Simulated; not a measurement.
# Ta4O14Sr2Li4, a composed functional: a self-consistent calculation at fixed positions

Program: an electronic-structure code (development build), plane waves with its own PAW datasets. The cell is disordered. It was generated, and needn't be a real material.

## Input

Lengths are in Å, energies in eV and positions fractional. Keys for the starting density, mixing and convergence are left out.

```yaml
crystal:
  lattice:
    - [5.955192, -0.73897, 1.046083]
    - [0.882982, 6.570029, -1.164094]
    - [0.80323, 1.495343, 7.291903]
  atoms:
    - { symbol: Ta, position: [0.219298, 0.68452, 0.165906] }
    - { symbol: Ta, position: [0.183343, 0.197072, 0.7745] }
    - { symbol: Ta, position: [0.689759, 0.220821, 0.713581] }
    - { symbol: Ta, position: [0.794099, 0.965449, 0.022626] }
    - { symbol: O, position: [0.810422, 0.529409, 0.884688] }
    - { symbol: O, position: [0.823641, 0.475579, 0.313498] }
    - { symbol: O, position: [0.488604, 0.805232, 0.309278] }
    - { symbol: O, position: [0.325245, 0.518211, 0.801907] }
    - { symbol: O, position: [0.276451, 0.865048, 0.85597] }
    - { symbol: O, position: [0.01103, 0.686486, 0.945439] }
    - { symbol: O, position: [0.565904, 0.531565, 0.629055] }
    - { symbol: O, position: [0.417787, 0.987925, 0.179335] }
    - { symbol: O, position: [0.898638, 0.485859, 0.079869] }
    - { symbol: O, position: [0.021256, 0.085892, 0.534635] }
    - { symbol: O, position: [0.530113, 0.247205, 0.163858] }
    - { symbol: O, position: [0.475486, 0.870154, 0.549088] }
    - { symbol: Sr, position: [0.108694, 0.222158, 0.206434] }
    - { symbol: Sr, position: [0.10045, 0.688576, 0.605521] }
    - { symbol: O, position: [0.319747, 0.224243, 0.453563] }
    - { symbol: O, position: [0.286183, 0.983754, 0.407153] }
    - { symbol: Li, position: [0.477376, 0.500075, 0.370699] }
    - { symbol: Li, position: [0.61699, 0.785634, 0.765846] }
    - { symbol: Li, position: [0.641123, 0.106976, 0.37734] }
    - { symbol: Li, position: [0.781847, 0.766758, 0.390579] }
kpoints:
  mp_grid: { grid: [3, 3, 3], shift: [0.5, 0.0, 0.5] }
magnetization:
  spin_polarized: false
scf:
  occupations: { method: fermi_dirac, width: 0.1366 }
  lower_state_search: "off"
hamiltonian:
  pseudopotentials: { kind: paw }
  xc: { exchange: r2scan, correlation: pbe }
basis:
  ecutwfc: 500
```

## Result

- Free energy: -55618.4776 eV per cell, -2317.4366 eV per atom (its zero depends on the PAW datasets)
- Energy extrapolated to zero smearing: -55618.0568 eV per cell
- Valence electrons: 168
- k-points at the start of the run: 14
- Spin: not polarised

Electrons near each atom are the smooth valence density's integral over a sphere (radii in Å: Ta 1.40, O 0.95, Sr 1.40, Li 1.40). The spheres may overlap, only waves up to 11 Å⁻¹ are summed, and the values aren't ionic charges.

| Atom | Electrons |
|---|---|
| Ta 1 | 10.79 |
| Ta 2 | 10.77 |
| Ta 3 | 10.73 |
| Ta 4 | 10.89 |
| O 5 | 5.51 |
| O 6 | 5.55 |
| O 7 | 5.63 |
| O 8 | 5.49 |
| O 9 | 5.49 |
| O 10 | 5.59 |
| O 11 | 5.51 |
| O 12 | 5.61 |
| O 13 | 5.52 |
| O 14 | 5.59 |
| O 15 | 5.48 |
| O 16 | 5.56 |
| Sr 17 | 8.25 |
| Sr 18 | 8.14 |
| O 19 | 5.59 |
| O 20 | 5.54 |
| Li 21 | 3.24 |
| Li 22 | 3.11 |
| Li 23 | 3.22 |
| Li 24 | 3.17 |

Long-wave Fourier components of the smooth valence density, as its integral over the cell times exp(-iG·r), in electrons:

| h k l | d, Å | Re | Im |
|---|---|---|---|
| 0 0 1 | 7.245 | 2.12 | -0.38 |
| 0 1 0 | 6.722 | 7.18 | 1.27 |
| 1 0 0 | 5.898 | -1.35 | -12.9 |
| 1 0 1 | 5.260 | 12.3 | 12.7 |
| 0 1 1 | 5.047 | -1.36 | 0.57 |
| 0 1 -1 | 4.816 | -9.81 | 11.2 |
| 1 -1 0 | 4.503 | -14.5 | -8.46 |
| 1 1 0 | 4.367 | -2.77 | -9.34 |
| 1 1 1 | 4.156 | -8.82 | 26.5 |
| 1 -1 1 | 4.129 | -10.1 | 11.0 |
| 1 0 -1 | 4.101 | 17.7 | 4.10 |
| 0 0 2 | 3.623 | -12.4 | -4.07 |
| 1 -1 -1 | 3.579 | -7.89 | -9.19 |
| 1 0 2 | 3.500 | 14.3 | 9.13 |

This state isn't known to be the ground state.
